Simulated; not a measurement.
# Ba2Pd2Ca2H6, r2SCAN: a self-consistent calculation at fixed positions

Program: an electronic-structure code (development build), plane waves with its own PAW datasets. The cell is a known structure type with other elements put in, at an estimated volume. It was generated, and needn't be a real material.

## Input

Lengths are in Å, energies in eV and positions fractional. Keys for the starting density, mixing and convergence are left out.

```yaml
crystal:
  lattice:
    - [3.053228, 5.288345, 0.0]
    - [-3.053228, 5.288345, 0.0]
    - [0.0, 0.0, 6.119582]
  atoms:
    - { symbol: Ba, position: [0.6667, 0.6666, 0.25] }
    - { symbol: Ba, position: [0.3334, 0.3333, 0.75] }
    - { symbol: Pd, position: [0.3333, 0.3334, 0.25] }
    - { symbol: Pd, position: [0.6666, 0.6667, 0.75] }
    - { symbol: Ca, position: [0.0, 0.0, 0.0] }
    - { symbol: Ca, position: [0.0, 0.0, 0.5] }
    - { symbol: H, position: [0.1563, 0.1562, 0.25] }
    - { symbol: H, position: [0.8438, 0.3125, 0.75] }
    - { symbol: H, position: [0.6875, 0.1563, 0.25] }
    - { symbol: H, position: [0.8437, 0.8438, 0.75] }
    - { symbol: H, position: [0.1562, 0.6875, 0.25] }
    - { symbol: H, position: [0.3125, 0.8437, 0.75] }
kpoints:
  mp_grid: { grid: [4, 4, 3], shift: [0.0, 0.0, 0.0] }
magnetization:
  spin_polarized: false
scf:
  occupations: { method: fermi_dirac }
  lower_state_search: "off"
hamiltonian:
  pseudopotentials: { kind: paw }
  xc: r2scan
total_charge: -1
basis:
  ecutwfc: 500
```

## Result

- Free energy: -29634.3512 eV per cell, -2469.5293 eV per atom (its zero depends on the PAW datasets)
- Energy extrapolated to zero smearing: -29634.2637 eV per cell
- Valence electrons: 83
- k-points at the start of the run: 20
- Spin: not polarised

Electrons near each atom are the smooth valence density's integral over a sphere (radii in Å: Ba 1.40, Pd 1.40, Ca 1.40, H 0.66). The spheres may overlap, only waves up to 11 Å⁻¹ are summed, and the values aren't ionic charges.

| Atom | Electrons |
|---|---|
| Ba 1 | 7.44 |
| Ba 2 | 7.44 |
| Pd 3 | 17.39 |
| Pd 4 | 17.39 |
| Ca 5 | 8.65 |
| Ca 6 | 8.65 |
| H 7 | 0.66 |
| H 8 | 0.66 |
| H 9 | 0.66 |
| H 10 | 0.66 |
| H 11 | 0.66 |
| H 12 | 0.66 |

Long-wave Fourier components of the smooth valence density, as its integral over the cell times exp(-iG·r), in electrons:

| h k l | d, Å | Re | Im |
|---|---|---|---|
| 1 0 0 | 5.288 | -5.15 | 0.00 |
| 0 1 0 | 5.288 | -5.15 | 0.00 |
| 1 1 0 | 5.288 | -5.13 | 0.00 |
| 1 0 1 | 4.001 | -16.6 | -0.01 |
| 1 0 -1 | 4.001 | 16.6 | 0.01 |
| 0 1 1 | 4.001 | -16.6 | 0.01 |
| 0 1 -1 | 4.001 | 16.6 | -0.01 |
| 1 1 1 | 4.001 | 16.6 | 0.00 |
| 1 1 -1 | 4.001 | -16.6 | 0.00 |
| 0 0 2 | 3.060 | -23.8 | 0.00 |
| 1 -1 0 | 3.053 | 40.9 | 0.01 |
| 1 2 0 | 3.053 | 40.9 | -0.01 |
| 2 1 0 | 3.053 | 40.9 | 0.01 |
| 0 1 2 | 2.648 | 21.9 | 0.00 |

This state isn't known to be the ground state.
